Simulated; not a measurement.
# Nb2P2, BLYP: a self-consistent calculation at fixed positions

Program: an electronic-structure code (development build), plane waves with its own PAW datasets. The cell matches entry 9008973 of the Crystallography Open Database, at 0.999 times its volume per atom.

## Input

Lengths are in Å, energies in eV and positions fractional. Keys for the starting density, mixing and convergence are left out.

```yaml
crystal:
  lattice:
    - [-1.66179113, 1.66179113, 5.68757386]
    - [1.66179113, -1.66179113, 5.68757386]
    - [1.66179113, 1.66179113, -5.68757386]
  atoms:
    - { symbol: Nb, position: [0.0, 0.0, 0.0] }
    - { symbol: Nb, position: [0.75, 0.25, 0.5] }
    - { symbol: P, position: [0.5, 0.5, 0.0] }
    - { symbol: P, position: [0.25, 0.75, 0.5] }
kpoints:
  mp_grid: { grid: [6, 6, 8], shift: [0.0, 0.0, 0.0] }
magnetization:
  spin_polarized: false
scf:
  occupations: { method: fermi_dirac }
  lower_state_search: "off"
hamiltonian:
  pseudopotentials: { kind: paw }
  xc: blyp
basis:
  ecutwfc: 420
```

## Result

- Free energy: -10649.8224 eV per cell, -2662.4556 eV per atom (its zero depends on the PAW datasets)
- Energy extrapolated to zero smearing: -10649.7851 eV per cell
- Valence electrons: 36
- k-points at the start of the run: 89
- Spin: not polarised

Electrons near each atom are the smooth valence density's integral over a sphere (radii in Å: Nb 1.40, P 1.39). The spheres may overlap, only waves up to 11 Å⁻¹ are summed, and the values aren't ionic charges.

| Atom | Electrons |
|---|---|
| Nb 1 | 11.77 |
| Nb 2 | 11.77 |
| P 3 | 5.22 |
| P 4 | 5.22 |

Long-wave Fourier components of the smooth valence density, as its integral over the cell times exp(-iG·r), in electrons:

| h k l | d, Å | Re | Im |
|---|---|---|---|
| 1 0 -1 | 3.190 | 5.25 | -5.25 |
| 0 1 0 | 3.190 | 5.25 | -5.25 |
| 0 1 -1 | 3.190 | 5.25 | 5.25 |
| 1 0 0 | 3.190 | 5.25 | 5.25 |
| 2 2 -2 | 2.844 | 16.1 | 0.00 |
| 2 1 -2 | 2.499 | 4.26 | 4.26 |
| 1 2 -2 | 2.499 | 4.26 | -4.26 |
| 2 1 -1 | 2.499 | 4.26 | -4.26 |
| 1 2 -1 | 2.499 | 4.26 | 4.26 |
| 2 0 -1 | 2.172 | 9.80 | 0.00 |
| 1 1 -2 | 2.172 | 9.80 | 0.00 |
| 0 2 -1 | 2.172 | 9.80 | 0.00 |
| 1 1 0 | 2.172 | 9.80 | 0.00 |
| 3 2 -3 | 1.877 | 3.04 | -3.04 |

This state isn't known to be the ground state.
